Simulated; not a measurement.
# Ir4Ga4Dy2, PBE: a self-consistent calculation at fixed positions

Program: an electronic-structure code (development build), plane waves with its own PAW datasets. The cell is a known structure type with other elements put in, then strained and with its atoms displaced. It was generated, and needn't be a real material.

## Input

Lengths are in Å, energies in eV and positions fractional. Keys for the starting density, mixing and convergence are left out.

```yaml
crystal:
  lattice:
    - [-0.013811, 5.160135, 3.27526]
    - [-0.019852, -5.067089, 3.125652]
    - [5.986142, -0.042985, -3.232158]
  atoms:
    - { symbol: Ir, position: [0.704617, 0.508352, 0.99825] }
    - { symbol: Ir, position: [0.007987, 0.739809, 0.479592] }
    - { symbol: Ir, position: [0.245325, 0.501173, 0.977976] }
    - { symbol: Ir, position: [0.98831, 0.23334, 0.500528] }
    - { symbol: Ga, position: [0.657516, 0.782233, 0.265333] }
    - { symbol: Ga, position: [0.036438, 0.430439, 0.216899] }
    - { symbol: Ga, position: [0.350548, 0.168268, 0.734859] }
    - { symbol: Ga, position: [0.948045, 0.608921, 0.793493] }
    - { symbol: Dy, position: [0.369376, 0.095495, 0.308286] }
    - { symbol: Dy, position: [0.618431, 0.84456, 0.734022] }
kpoints:
  mp_grid: { grid: [4, 4, 3], shift: [0.0, 0.0, 0.5] }
magnetization:
  spin_polarized: false
scf:
  occupations: { method: fermi_dirac }
  lower_state_search: "off"
hamiltonian:
  pseudopotentials: { kind: paw }
  xc: pbe
basis:
  ecutwfc: 420
```

## Result

- Free energy: -84079.4160 eV per cell, -8407.9416 eV per atom (its zero depends on the PAW datasets)
- Energy extrapolated to zero smearing: -84078.5709 eV per cell
- Valence electrons: 160
- k-points at the start of the run: 26
- Spin: not polarised

Electrons near each atom are the smooth valence density's integral over a sphere (radii in Å: Ir 1.40, Ga 1.40, Dy 1.40). The spheres may overlap, only waves up to 11 Å⁻¹ are summed, and the values aren't ionic charges.

| Atom | Electrons |
|---|---|
| Ir 1 | 16.50 |
| Ir 2 | 16.22 |
| Ir 3 | 16.21 |
| Ir 4 | 16.02 |
| Ga 5 | 13.10 |
| Ga 6 | 12.68 |
| Ga 7 | 13.14 |
| Ga 8 | 12.63 |
| Dy 9 | 17.81 |
| Dy 10 | 17.80 |

Long-wave Fourier components of the smooth valence density, as its integral over the cell times exp(-iG·r), in electrons:

| h k l | d, Å | Re | Im |
|---|---|---|---|
| 0 0 1 | 5.969 | -4.68 | 1.23 |
| 1 -1 0 | 5.112 | 0.73 | -3.99 |
| 1 0 -1 | 5.009 | -11.4 | 7.08 |
| 1 0 0 | 4.977 | 9.76 | 0.24 |
| 0 1 -1 | 4.903 | -27.9 | 4.33 |
| 0 1 0 | 4.868 | -15.4 | 8.73 |
| 1 -1 1 | 3.885 | 0.90 | 7.45 |
| 1 -1 -1 | 3.880 | 1.01 | -0.73 |
| 1 0 -2 | 3.236 | 23.5 | -1.85 |
| 1 0 1 | 3.211 | -20.7 | -1.02 |
| 0 1 -2 | 3.209 | -24.6 | -9.00 |
| 1 1 -1 | 3.199 | 13.1 | 2.99 |
| 0 1 1 | 3.179 | -39.3 | 2.63 |
| 0 0 2 | 2.985 | -16.8 | 12.4 |

This state isn't known to be the ground state.
